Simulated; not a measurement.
# Nb6Bi2, PBE0: a self-consistent calculation at fixed positions

Program: an electronic-structure code (development build), plane waves with its own PAW datasets. The cell is a known structure type with other elements put in, at an estimated volume. It was generated, and needn't be a real material.

## Input

Lengths are in Å, energies in eV and positions fractional. Keys for the starting density, mixing and convergence are left out.

```yaml
crystal:
  lattice:
    - [5.421958, 0.0, 0.0]
    - [0.0, 5.421958, 0.0]
    - [0.0, 0.0, 5.421958]
  atoms:
    - { symbol: Nb, position: [0.25, 0.0, 0.5] }
    - { symbol: Nb, position: [0.5, 0.75, 0.0] }
    - { symbol: Nb, position: [0.75, 0.0, 0.5] }
    - { symbol: Nb, position: [0.5, 0.25, 0.0] }
    - { symbol: Nb, position: [0.0, 0.5, 0.75] }
    - { symbol: Nb, position: [0.0, 0.5, 0.25] }
    - { symbol: Bi, position: [0.0, 0.0, 0.0] }
    - { symbol: Bi, position: [0.5, 0.5, 0.5] }
kpoints:
  mp_grid: { grid: [2, 2, 2], shift: [0, 0, 0] }
magnetization:
  spin_polarized: false
scf:
  occupations: { method: fermi_dirac, width: 0.0338 }
hamiltonian:
  pseudopotentials: { kind: paw }
  xc: pbe0
basis:
  ecutwfc: 420
```

## Result

The hybrid ran on the mesh above. Its free energy and density were then corrected to a 4×4×4 mesh, by adding the change that a PBE run showed between the two meshes.

- Free energy: -52118.3096 eV per cell, -6514.7887 eV per atom (its zero depends on the PAW datasets)
- Valence electrons: 108
- k-points at the start of the run: 4
- Spin: not polarised

Electrons near each atom are the smooth valence density's integral over a sphere (radii in Å: Nb 1.40, Bi 1.40). The spheres may overlap, only waves up to 11 Å⁻¹ are summed, and the values aren't ionic charges.

| Atom | Electrons |
|---|---|
| Nb 1 | 11.31 |
| Nb 2 | 11.31 |
| Nb 3 | 11.31 |
| Nb 4 | 11.31 |
| Nb 5 | 11.31 |
| Nb 6 | 11.31 |
| Bi 7 | 13.09 |
| Bi 8 | 13.09 |

Long-wave Fourier components of the smooth valence density, as the integral over the cell of the density times exp(-iG·r), in electrons:

| h k l | d, Å | Re | Im |
|---|---|---|---|
| 0 1 1 | 3.834 | 2.56 | 0.00 |
| 0 1 -1 | 3.834 | 2.56 | 0.00 |
| 1 0 1 | 3.834 | 2.56 | 0.00 |
| 1 0 -1 | 3.834 | 2.56 | 0.00 |
| 1 1 0 | 3.834 | 2.56 | 0.00 |
| 1 -1 0 | 3.834 | 2.56 | 0.00 |
| 0 0 2 | 2.711 | 26.1 | 0.00 |
| 0 2 0 | 2.711 | 26.1 | 0.00 |
| 2 0 0 | 2.711 | 26.1 | 0.00 |
| 0 1 2 | 2.425 | 20.1 | 0.00 |
| 0 1 -2 | 2.425 | 20.1 | 0.00 |
| 0 2 1 | 2.425 | -20.1 | 0.00 |
| 0 2 -1 | 2.425 | -20.1 | 0.00 |
| 1 0 2 | 2.425 | -20.1 | 0.00 |

This state isn't known to be the ground state.
